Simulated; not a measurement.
# GeBaAg2Se4, r2SCAN with spin-orbit coupling: a self-consistent calculation at fixed positions

Program: an electronic-structure code (development build), plane waves with its own PAW datasets. The cell matches entry 1509698 of the Crystallography Open Database, at 0.996 times its volume per atom.

## Input

Lengths are in Å, energies in eV and positions fractional. Keys for the starting density, mixing and convergence are left out.

```yaml
crystal:
  lattice:
    - [-3.523735, 3.626082, 4.120344]
    - [3.523735, -3.626082, 4.120344]
    - [3.523735, 3.626082, -4.120344]
  atoms:
    - { symbol: Ge, position: [0.5, 0.5, 0.0] }
    - { symbol: Ba, position: [0.0, 0.0, 0.0] }
    - { symbol: Ag, position: [0.7092, 0.2092, 0.5] }
    - { symbol: Ag, position: [0.2908, 0.7908, 0.5] }
    - { symbol: Se, position: [0.85125, 0.85325, 0.384] }
    - { symbol: Se, position: [0.46925, 0.46725, 0.616] }
    - { symbol: Se, position: [0.14875, 0.53275, 0.002] }
    - { symbol: Se, position: [0.53075, 0.14675, 0.998] }
kpoints:
  mp_grid: { grid: [4, 4, 4], shift: [0.5, 0.5, 0.5] }
magnetization:
  noncollinear: true
  spin_orbit: true
scf:
  occupations: { method: fermi_dirac }
hamiltonian:
  pseudopotentials: { kind: paw_fr }
  xc: r2scan
basis:
  ecutwfc: 500
```

## Result

- Free energy: -47349.8828 eV per cell, -5918.7353 eV per atom (its zero depends on the PAW datasets)
- Energy extrapolated to zero smearing: -47349.8824 eV per cell
- Valence electrons: 126
- k-points at the start of the run: 17
- Spin: spinor wavefunctions, with every site's spin moment under 0.01 μB

Electrons near each atom are the smooth valence density's integral over a sphere (radii in Å: Ge 1.40, Ba 1.40, Ag 1.40, Se 1.40). The spheres may overlap, only waves up to 11 Å⁻¹ are summed, and the values aren't ionic charges.

| Atom | Electrons |
|---|---|
| Ge 1 | 13.19 |
| Ba 2 | 7.29 |
| Ag 3 | 18.01 |
| Ag 4 | 18.01 |
| Se 5 | 15.13 |
| Se 6 | 15.13 |
| Se 7 | 15.13 |
| Se 8 | 15.13 |

Long-wave Fourier components of the smooth valence density, as its integral over the cell times exp(-iG·r), in electrons:

| h k l | d, Å | Re | Im |
|---|---|---|---|
| 0 1 -1 | 5.444 | -24.6 | 0.00 |
| 1 0 0 | 5.444 | -24.6 | 0.00 |
| 0 1 0 | 5.356 | -7.48 | 0.00 |
| 1 0 -1 | 5.356 | -7.48 | 0.00 |
| 1 -1 0 | 5.054 | -7.21 | 0.00 |
| 0 0 1 | 5.054 | -7.21 | 0.00 |
| 1 1 -1 | 4.120 | -31.9 | 0.00 |
| 1 -1 1 | 3.626 | 7.62 | 0.00 |
| 1 -1 -1 | 3.524 | 6.59 | 0.00 |
| 1 1 -2 | 3.194 | 34.2 | 35.8 |
| 2 0 -1 | 3.194 | 34.2 | -35.8 |
| 0 2 -1 | 3.194 | 34.2 | -35.8 |
| 1 1 0 | 3.194 | 34.2 | 35.8 |
| 0 1 -2 | 3.003 | 6.30 | -23.5 |

This state isn't known to be the ground state.
